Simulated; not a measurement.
# O8H4, r2SCAN: a self-consistent calculation at fixed positions

Program: an electronic-structure code (development build), plane waves with its own PAW datasets. The cell is a known structure type with other elements put in, at an estimated volume. It was generated, and needn't be a real material.

## Input

Lengths are in Å, energies in eV and positions fractional. Keys for the starting density, mixing and convergence are left out.

```yaml
crystal:
  lattice:
    - [3.888767, 0.0, 0.0]
    - [0.0, 6.864575, 0.0]
    - [0.0, 0.0, 5.01744]
  atoms:
    - { symbol: O, position: [0.25, 0.709, 0.99] }
    - { symbol: O, position: [0.25, 0.791, 0.49] }
    - { symbol: O, position: [0.75, 0.291, 0.01] }
    - { symbol: O, position: [0.75, 0.209, 0.51] }
    - { symbol: O, position: [0.25, 0.42, 0.671] }
    - { symbol: O, position: [0.25, 0.08, 0.171] }
    - { symbol: O, position: [0.75, 0.58, 0.329] }
    - { symbol: O, position: [0.75, 0.92, 0.829] }
    - { symbol: H, position: [0.25, 0.418, 0.226] }
    - { symbol: H, position: [0.25, 0.082, 0.726] }
    - { symbol: H, position: [0.75, 0.582, 0.774] }
    - { symbol: H, position: [0.75, 0.918, 0.274] }
kpoints:
  mp_grid: { grid: [5, 3, 4], shift: [0.5, 0.5, 0.5] }
magnetization:
  spin_polarized: false
scf:
  occupations: { method: fermi_dirac }
  lower_state_search: "off"
hamiltonian:
  pseudopotentials: { kind: paw }
  xc: r2scan
basis:
  ecutwfc: 500
```

## Result

- Free energy: -4558.9703 eV per cell, -379.9142 eV per atom (its zero depends on the PAW datasets)
- Energy extrapolated to zero smearing: -4558.6711 eV per cell
- Valence electrons: 52
- k-points at the start of the run: 12
- Spin: not polarised

Electrons near each atom are the smooth valence density's integral over a sphere (radii in Å: O 0.95, H 0.66). The spheres may overlap, only waves up to 11 Å⁻¹ are summed, and the values aren't ionic charges.

| Atom | Electrons |
|---|---|
| O 1 | 5.06 |
| O 2 | 5.06 |
| O 3 | 5.06 |
| O 4 | 5.06 |
| O 5 | 5.08 |
| O 6 | 5.08 |
| O 7 | 5.08 |
| O 8 | 5.08 |
| H 9 | 0.25 |
| H 10 | 0.25 |
| H 11 | 0.25 |
| H 12 | 0.25 |

Long-wave Fourier components of the smooth valence density, as its integral over the cell times exp(-iG·r), in electrons:

| h k l | d, Å | Re | Im |
|---|---|---|---|
| 0 1 1 | 4.051 | 2.99 | 0.00 |
| 0 1 -1 | 4.051 | 2.99 | 0.00 |
| 0 2 0 | 3.432 | -5.14 | 0.00 |
| 1 1 0 | 3.384 | 7.92 | 0.00 |
| 1 -1 0 | 3.384 | -7.92 | 0.00 |
| 0 2 1 | 2.833 | -10.5 | 0.00 |
| 0 2 -1 | 2.833 | 10.5 | 0.00 |
| 1 1 1 | 2.805 | -11.5 | 0.00 |
| 1 1 -1 | 2.805 | 11.5 | 0.00 |
| 1 -1 1 | 2.805 | -11.5 | 0.00 |
| 1 -1 -1 | 2.805 | 11.5 | 0.00 |
| 0 0 2 | 2.509 | 5.63 | 0.00 |
| 0 1 2 | 2.356 | -7.28 | 0.00 |
| 0 1 -2 | 2.356 | 7.28 | 0.00 |

This state isn't known to be the ground state.
